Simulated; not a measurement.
# Cs2Gd2Mn2Se6, PBE: a self-consistent calculation at fixed positions

Program: an electronic-structure code (development build), plane waves with its own PAW datasets. The cell is a known structure type with other elements put in, then strained and with its atoms displaced. It was generated, and needn't be a real material.

## Input

Lengths are in Å, energies in eV and positions fractional. Keys for the starting density, mixing and convergence are left out.

```yaml
crystal:
  lattice:
    - [4.301125, 0.052852, -0.025882]
    - [2.05312, -8.016642, -0.059267]
    - [0.068158, -0.06617, -11.510809]
  atoms:
    - { symbol: Cs, position: [0.791952, 0.532126, 0.771495] }
    - { symbol: Cs, position: [0.252092, 0.474022, 0.245611] }
    - { symbol: Gd, position: [0.986671, 0.006207, 0.99701] }
    - { symbol: Gd, position: [0.00024, 0.992296, 0.494928] }
    - { symbol: Mn, position: [0.450588, 0.056747, 0.741745] }
    - { symbol: Mn, position: [0.538764, 0.917616, 0.224854] }
    - { symbol: Se, position: [0.385677, 0.21335, 0.939036] }
    - { symbol: Se, position: [0.59879, 0.723993, 0.462767] }
    - { symbol: Se, position: [0.608633, 0.772025, 0.081488] }
    - { symbol: Se, position: [0.370373, 0.221667, 0.537214] }
    - { symbol: Se, position: [0.014877, 0.891003, 0.766639] }
    - { symbol: Se, position: [0.940074, 0.089262, 0.262759] }
kpoints:
  mp_grid: { grid: [4, 3, 2], shift: [0.0, 0.5, 0.5] }
magnetization:
  spin_polarized: false
scf:
  occupations: { method: fermi_dirac }
  lower_state_search: "off"
hamiltonian:
  pseudopotentials: { kind: paw }
  xc: pbe
basis:
  ecutwfc: 420
```

## Result

- Free energy: -70614.0387 eV per cell, -5884.5032 eV per atom (its zero depends on the PAW datasets)
- Energy extrapolated to zero smearing: -70613.0342 eV per cell
- Valence electrons: 180
- k-points at the start of the run: 12
- Spin: not polarised

Electrons near each atom are the smooth valence density's integral over a sphere (radii in Å: Cs 1.40, Gd 1.40, Mn 1.40, Se 1.40). The spheres may overlap, only waves up to 11 Å⁻¹ are summed, and the values aren't ionic charges.

| Atom | Electrons |
|---|---|
| Cs 1 | 6.68 |
| Cs 2 | 6.70 |
| Gd 3 | 15.85 |
| Gd 4 | 15.78 |
| Mn 5 | 14.13 |
| Mn 6 | 14.61 |
| Se 7 | 15.05 |
| Se 8 | 14.87 |
| Se 9 | 15.36 |
| Se 10 | 14.97 |
| Se 11 | 15.07 |
| Se 12 | 15.03 |

Long-wave Fourier components of the smooth valence density, as its integral over the cell times exp(-iG·r), in electrons:

| h k l | d, Å | Re | Im |
|---|---|---|---|
| 0 0 1 | 11.510 | 0.87 | -1.98 |
| 0 1 0 | 8.041 | 73.7 | 4.31 |
| 0 1 1 | 6.628 | 16.3 | 2.30 |
| 0 1 -1 | 6.556 | -6.18 | -0.32 |
| 0 0 2 | 5.755 | 6.93 | 0.35 |
| 0 1 2 | 4.706 | 6.96 | -7.34 |
| 0 1 -2 | 4.654 | -11.1 | -3.47 |
| 1 0 0 | 4.180 | -10.4 | 1.43 |
| 1 1 0 | 4.129 | -13.7 | -2.05 |
| 0 2 0 | 4.020 | 9.77 | -7.38 |
| 1 0 1 | 3.940 | 14.4 | 6.32 |
| 1 0 -1 | 3.918 | -13.8 | -0.88 |
| 1 1 1 | 3.905 | -18.8 | -0.86 |
| 1 1 -1 | 3.868 | 12.4 | 8.04 |

This state isn't known to be the ground state.
